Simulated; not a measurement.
# Ba2B2O6Mg, r2SCAN: a self-consistent calculation at fixed positions

Program: an electronic-structure code (development build), plane waves with its own PAW datasets. The cell matches entry 1510685 of the Crystallography Open Database, at 1.048 times its volume per atom.

## Input

Lengths are in Å, energies in eV and positions fractional. Keys for the starting density, mixing and convergence are left out.

```yaml
crystal:
  lattice:
    - [2.713643, 4.700164, 0.0]
    - [-2.713643, 4.700164, 0.0]
    - [0.0, -3.133443, 5.593538]
  atoms:
    - { symbol: Ba, position: [0.22414, 0.22414, 0.67242] }
    - { symbol: Ba, position: [0.77586, 0.77586, 0.32758] }
    - { symbol: B, position: [0.4099, 0.4099, 0.2297] }
    - { symbol: B, position: [0.5901, 0.5901, 0.7703] }
    - { symbol: O, position: [0.2606, 0.7083, 0.2295] }
    - { symbol: O, position: [0.2606, 0.2606, 0.2295] }
    - { symbol: O, position: [0.7083, 0.2606, 0.2295] }
    - { symbol: O, position: [0.7394, 0.2917, 0.7705] }
    - { symbol: O, position: [0.2917, 0.7394, 0.7705] }
    - { symbol: O, position: [0.7394, 0.7394, 0.7705] }
    - { symbol: Mg, position: [0.0, 0.0, 0.0] }
kpoints:
  mp_grid: { grid: [4, 4, 3], shift: [0.0, 0.0, 0.5] }
magnetization:
  spin_polarized: false
scf:
  occupations: { method: methfessel_paxton, width: 0.0325 }
  lower_state_search: "off"
hamiltonian:
  pseudopotentials: { kind: paw }
  xc: r2scan
basis:
  ecutwfc: 500
```

## Result

- Free energy: -17597.4029 eV per cell, -1599.7639 eV per atom (its zero depends on the PAW datasets)
- Energy extrapolated to zero smearing: -17597.4029 eV per cell
- Valence electrons: 72
- k-points at the start of the run: 17
- Spin: not polarised

Electrons near each atom are the smooth valence density's integral over a sphere (radii in Å: Ba 1.40, B 1.15, O 0.95, Mg 1.40). The spheres may overlap, only waves up to 11 Å⁻¹ are summed, and the values aren't ionic charges.

| Atom | Electrons |
|---|---|
| Ba 1 | 7.38 |
| Ba 2 | 7.38 |
| B 3 | 5.05 |
| B 4 | 5.05 |
| O 5 | 5.88 |
| O 6 | 5.88 |
| O 7 | 5.88 |
| O 8 | 5.88 |
| O 9 | 5.88 |
| O 10 | 5.88 |
| Mg 11 | 9.26 |

Long-wave Fourier components of the smooth valence density, as the integral over the cell of the density times exp(-iG·r), in electrons:

| h k l | d, Å | Re | Im |
|---|---|---|---|
| 0 0 1 | 5.593 | 7.07 | 0.00 |
| 1 1 -1 | 4.526 | 2.71 | 0.00 |
| 0 1 0 | 4.526 | 2.71 | 0.00 |
| 1 0 0 | 4.526 | 2.71 | 0.00 |
| 1 1 0 | 4.101 | 9.52 | 0.00 |
| 0 1 -1 | 4.101 | 9.52 | 0.00 |
| 1 0 -1 | 4.101 | 9.52 | 0.00 |
| 0 1 1 | 3.130 | 1.49 | 0.00 |
| 1 0 1 | 3.130 | 1.49 | 0.00 |
| 1 1 -2 | 3.130 | 1.49 | 0.00 |
| 0 0 2 | 2.797 | -23.9 | 0.00 |
| 1 1 1 | 2.731 | 18.3 | 0.00 |
| 0 1 -2 | 2.731 | 18.3 | 0.00 |
| 1 0 -2 | 2.731 | 18.3 | 0.00 |

This state isn't known to be the ground state.
